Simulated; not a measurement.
# Ti, a composed functional: a self-consistent calculation at fixed positions

Program: an electronic-structure code (development build), plane waves with its own PAW datasets. The system is an isolated atom, molecule or cluster in a periodic box.

## Input

Lengths are in Å, energies in eV and positions fractional. Keys for the starting density, mixing and convergence are left out.

```yaml
crystal:
  lattice:
    - [11.893293, 0.0, 0.0]
    - [0.0, 9.12368, 0.0]
    - [0.0, 0.0, 10.955112]
  atoms:
    - { symbol: Ti, position: [0.801513, 0.935184, 0.693404] }
kpoints:
  mp_grid: { grid: [1, 1, 1], shift: [0.0, 0.0, 0.0] }
magnetization:
  spin_polarized: false
scf:
  occupations: { method: fermi_dirac }
  lower_state_search: "off"
hamiltonian:
  pseudopotentials: { kind: paw }
  xc: { exchange: { b88: 0.47, slater: 0.53 }, correlation: pbe }
basis:
  ecutwfc: 420
```

## Result

- Free energy: -2456.6753 eV per cell, -2456.6753 eV per atom (its zero depends on the PAW datasets)
- Energy extrapolated to zero smearing: -2456.3978 eV per cell
- Valence electrons: 12
- k-points at the start of the run: 1
- Spin: not polarised

Electrons near each atom are the smooth valence density's integral over a sphere (radii in Å: Ti 1.40). The spheres may overlap, only waves up to 11 Å⁻¹ are summed, and the values aren't ionic charges.

| Atom | Electrons |
|---|---|
| Ti 1 | 10.29 |

Long-wave Fourier components of the smooth valence density, as its integral over the cell times exp(-iG·r), in electrons:

| h k l | d, Å | Re | Im |
|---|---|---|---|
| 1 0 0 | 11.893 | 3.64 | 10.8 |
| 0 0 1 | 10.955 | -3.95 | 10.6 |
| 0 1 0 | 9.124 | 10.2 | 4.39 |
| 1 0 1 | 8.058 | -10.9 | -0.35 |
| 1 0 -1 | 8.058 | 8.45 | -6.83 |
| 1 1 0 | 7.239 | -0.89 | 10.6 |
| 1 -1 0 | 7.239 | 7.09 | 7.91 |
| 0 1 1 | 7.011 | -7.29 | 7.63 |
| 0 1 -1 | 7.011 | 0.55 | -10.5 |
| 1 1 1 | 6.040 | -9.18 | -4.32 |
| 1 1 -1 | 6.040 | 9.77 | -2.73 |
| 1 -1 1 | 6.040 | -9.44 | 3.72 |
| 1 -1 -1 | 6.040 | 4.72 | -8.98 |
| 2 0 0 | 5.947 | -8.06 | 6.09 |

This state isn't known to be the ground state.
